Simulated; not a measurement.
# Ru2Cl4, a composed functional: a self-consistent calculation at fixed positions

Program: an electronic-structure code (development build), plane waves with its own PAW datasets. The cell is a known structure type with other elements put in, at an estimated volume. It was generated, and needn't be a real material.

## Input

Lengths are in Å, energies in eV and positions fractional. Keys for the starting density, mixing and convergence are left out.

```yaml
crystal:
  lattice:
    - [6.027905, 0.0, 0.0]
    - [0.0, 6.027905, 0.0]
    - [0.0, 0.0, 3.997601]
  atoms:
    - { symbol: Ru, position: [0.0, 0.0, 0.0], spin: 2.0 }
    - { symbol: Ru, position: [0.5, 0.5, 0.5], spin: -2.0 }
    - { symbol: Cl, position: [0.30356, 0.30356, 0.0] }
    - { symbol: Cl, position: [0.19644, 0.80356, 0.5] }
    - { symbol: Cl, position: [0.69644, 0.69644, 0.0] }
    - { symbol: Cl, position: [0.80356, 0.19644, 0.5] }
kpoints:
  mp_grid: { grid: [2, 2, 3], shift: [0, 0, 0] }
magnetization:
  spin_polarized: true
scf:
  occupations: { method: fermi_dirac, width: 0.0383 }
hamiltonian:
  pseudopotentials: { kind: paw }
  xc: { preset: r2scan0, exx: 0.295 }
basis:
  ecutwfc: 500
```

## Result

The hybrid ran on the mesh above. Its density was then corrected to a 3×3×5 mesh, by adding the change that an r2SCAN run showed between the two meshes.

- Free energy: -16115.1042 eV per cell, -2685.8507 eV per atom (its zero depends on the PAW datasets)
- Energy extrapolated to zero smearing: -16115.1042 eV per cell
- Valence electrons: 60
- k-points at the start of the run: 6
- Spin: collinear
- Total spin moment of the cell: about 0.0 μB

Electrons near each atom are the smooth valence density's integral over a sphere (radii in Å: Ru 1.40, Cl 1.28). The spheres may overlap, only waves up to 11 Å⁻¹ are summed, and the values aren't ionic charges. The spin moments are the program's own, from other spheres that don't overlap.

| Atom | Electrons | Spin moment, μB |
|---|---|---|
| Ru 1 | 14.44 | 3.15 |
| Ru 2 | 14.44 | -3.15 |
| Cl 3 | 6.28 | -0.04 |
| Cl 4 | 6.28 | 0.04 |
| Cl 5 | 6.28 | -0.04 |
| Cl 6 | 6.28 | 0.04 |

Long-wave Fourier components of the smooth valence density, as its integral over the cell times exp(-iG·r), in electrons:

| h k l | d, Å | Re | Im |
|---|---|---|---|
| 1 1 0 | 4.262 | 26.1 | 0.00 |
| 1 -1 0 | 4.262 | 26.1 | 0.00 |
| 0 1 1 | 3.332 | 15.4 | 0.00 |
| 0 1 -1 | 3.332 | 15.4 | 0.00 |
| 1 0 1 | 3.332 | 15.4 | 0.00 |
| 1 0 -1 | 3.332 | 15.4 | 0.00 |
| 0 2 0 | 3.014 | 8.20 | 0.00 |
| 2 0 0 | 3.014 | 8.20 | 0.00 |
| 1 1 1 | 2.916 | -11.9 | 0.00 |
| 1 1 -1 | 2.916 | -11.9 | 0.00 |
| 1 -1 1 | 2.916 | 11.9 | 0.00 |
| 1 -1 -1 | 2.916 | 11.9 | 0.00 |
| 1 2 0 | 2.696 | 7.16 | 0.00 |
| 1 -2 0 | 2.696 | -7.16 | 0.00 |

This state isn't known to be the ground state.
